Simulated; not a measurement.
# Bi2Ag2Br2S4, a composed functional: a self-consistent calculation at fixed positions

Program: an electronic-structure code (development build), plane waves with its own PAW datasets. The cell is a known structure type with other elements put in, at an estimated volume. It was generated, and needn't be a real material.

## Input

Lengths are in Å, energies in eV and positions fractional. Keys for the starting density, mixing and convergence are left out.

```yaml
crystal:
  lattice:
    - [0.0, 3.978468, 0.0]
    - [6.43427, -1.989234, 0.0]
    - [0.177474, 0.0, -9.502243]
  atoms:
    - { symbol: Bi, position: [0.28313, 0.56626, 0.30409] }
    - { symbol: Bi, position: [0.71687, 0.43374, 0.69591] }
    - { symbol: Ag, position: [0.0, 0.0, 0.5] }
    - { symbol: Ag, position: [0.0, 0.0, 0.0] }
    - { symbol: Br, position: [0.63792, 0.27584, 0.0724] }
    - { symbol: Br, position: [0.36208, 0.72416, 0.9276] }
    - { symbol: S, position: [0.9196, 0.8392, 0.2559] }
    - { symbol: S, position: [0.0804, 0.1608, 0.7441] }
    - { symbol: S, position: [0.3567, 0.7134, 0.5534] }
    - { symbol: S, position: [0.6433, 0.2866, 0.4466] }
kpoints:
  mp_grid: { grid: [5, 3, 2], shift: [0.5, 0.5, 0.5] }
magnetization:
  spin_polarized: false
scf:
  occupations: { method: fermi_dirac, width: 0.057 }
  lower_state_search: "off"
hamiltonian:
  pseudopotentials: { kind: paw }
  xc:
    exchange: { pbe: { weight: 1.0, kappa: 0.698, mu: 0.1404 } }
    correlation: pbesol
basis:
  ecutwfc: 420
```

## Result

- Free energy: -48658.5620 eV per cell, -4865.8562 eV per atom (its zero depends on the PAW datasets)
- Energy extrapolated to zero smearing: -48658.5259 eV per cell
- Valence electrons: 106
- k-points at the start of the run: 15
- Spin: not polarised

Electrons near each atom are the smooth valence density's integral over a sphere (radii in Å: Bi 1.40, Ag 1.40, Br 1.40, S 1.32). The spheres may overlap, only waves up to 11 Å⁻¹ are summed, and the values aren't ionic charges.

| Atom | Electrons |
|---|---|
| Bi 1 | 12.69 |
| Bi 2 | 12.69 |
| Ag 3 | 17.95 |
| Ag 4 | 17.93 |
| Br 5 | 6.01 |
| Br 6 | 6.01 |
| S 7 | 5.22 |
| S 8 | 5.22 |
| S 9 | 5.22 |
| S 10 | 5.22 |

Long-wave Fourier components of the smooth valence density, as its integral over the cell times exp(-iG·r), in electrons:

| h k l | d, Å | Re | Im |
|---|---|---|---|
| 0 0 1 | 9.502 | -8.48 | 0.00 |
| 0 1 0 | 6.433 | 12.4 | 0.00 |
| 0 1 1 | 5.374 | 16.6 | 0.00 |
| 0 1 -1 | 5.282 | -1.71 | 0.00 |
| 0 0 2 | 4.751 | 18.7 | 0.00 |
| 0 1 2 | 3.856 | 29.6 | 0.00 |
| 1 0 0 | 3.801 | 21.5 | 0.00 |
| 1 -1 0 | 3.801 | 21.5 | 0.00 |
| 0 1 -2 | 3.788 | 44.0 | 0.00 |
| 1 0 1 | 3.536 | -8.84 | 0.00 |
| 1 -1 -1 | 3.536 | -8.85 | 0.00 |
| 1 0 -1 | 3.522 | 10.0 | 0.00 |
| 1 -1 1 | 3.522 | 10.0 | 0.00 |
| 0 2 0 | 3.217 | 23.9 | 0.00 |

This state isn't known to be the ground state.
